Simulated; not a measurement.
# Li4C2O6, PBE: a self-consistent calculation at fixed positions

Program: an electronic-structure code (development build), plane waves with its own PAW datasets. The cell matches entry 9009642 of the Crystallography Open Database, at 0.990 times its volume per atom.

## Input

Lengths are in Å, energies in eV and positions fractional. Keys for the starting density, mixing and convergence are left out.

```yaml
crystal:
  lattice:
    - [4.162646, 2.478618, 0.0]
    - [4.162646, -2.478618, 0.0]
    - [2.575639, 0.0, -5.605765]
  atoms:
    - { symbol: Li, position: [0.6398, 0.7512, 0.1688] }
    - { symbol: Li, position: [0.2488, 0.3602, 0.3312] }
    - { symbol: Li, position: [0.3602, 0.2488, 0.8312] }
    - { symbol: Li, position: [0.7512, 0.6398, 0.6688] }
    - { symbol: C, position: [0.0676, 0.9324, 0.75] }
    - { symbol: C, position: [0.9324, 0.0676, 0.25] }
    - { symbol: O, position: [0.3231, 0.6769, 0.75] }
    - { symbol: O, position: [0.6769, 0.3231, 0.25] }
    - { symbol: O, position: [0.0834, 0.2102, 0.6864] }
    - { symbol: O, position: [0.7898, 0.9166, 0.8136] }
    - { symbol: O, position: [0.9166, 0.7898, 0.3136] }
    - { symbol: O, position: [0.2102, 0.0834, 0.1864] }
kpoints:
  mp_grid: { grid: [4, 4, 3], shift: [0.0, 0.0, 0.5] }
magnetization:
  spin_polarized: false
scf:
  occupations: { method: fermi_dirac }
  lower_state_search: "off"
hamiltonian:
  pseudopotentials: { kind: paw }
  xc: pbe
basis:
  ecutwfc: 420
```

## Result

- Free energy: -4733.3432 eV per cell, -394.4453 eV per atom (its zero depends on the PAW datasets)
- Energy extrapolated to zero smearing: -4733.3432 eV per cell
- Valence electrons: 56
- k-points at the start of the run: 17
- Spin: not polarised

Electrons near each atom are the smooth valence density's integral over a sphere (radii in Å: Li 1.40, C 1.06, O 0.95). The spheres may overlap, only waves up to 11 Å⁻¹ are summed, and the values aren't ionic charges.

| Atom | Electrons |
|---|---|
| Li 1 | 3.70 |
| Li 2 | 3.70 |
| Li 3 | 3.70 |
| Li 4 | 3.70 |
| C 5 | 6.01 |
| C 6 | 6.01 |
| O 7 | 6.01 |
| O 8 | 6.01 |
| O 9 | 6.00 |
| O 10 | 6.00 |
| O 11 | 6.00 |
| O 12 | 6.00 |

Long-wave Fourier components of the smooth valence density, as its integral over the cell times exp(-iG·r), in electrons:

| h k l | d, Å | Re | Im |
|---|---|---|---|
| 0 1 0 | 4.146 | 9.01 | 0.00 |
| 1 0 0 | 4.146 | 9.01 | 0.00 |
| 1 1 0 | 3.783 | 2.98 | 0.00 |
| 0 1 1 | 3.772 | -2.14 | 0.00 |
| 1 0 1 | 3.772 | 2.14 | 0.00 |
| 0 1 -1 | 3.019 | 8.42 | 0.00 |
| 1 0 -1 | 3.019 | -8.42 | 0.00 |
| 1 1 2 | 2.906 | -22.6 | 0.00 |
| 0 0 2 | 2.803 | -28.2 | 0.00 |
| 0 1 2 | 2.616 | -7.96 | 0.00 |
| 1 0 2 | 2.616 | -7.96 | 0.00 |
| 1 -1 0 | 2.479 | 13.4 | 0.00 |
| 1 2 1 | 2.420 | -14.6 | 0.00 |
| 2 1 1 | 2.420 | 14.6 | 0.00 |

This state isn't known to be the ground state.
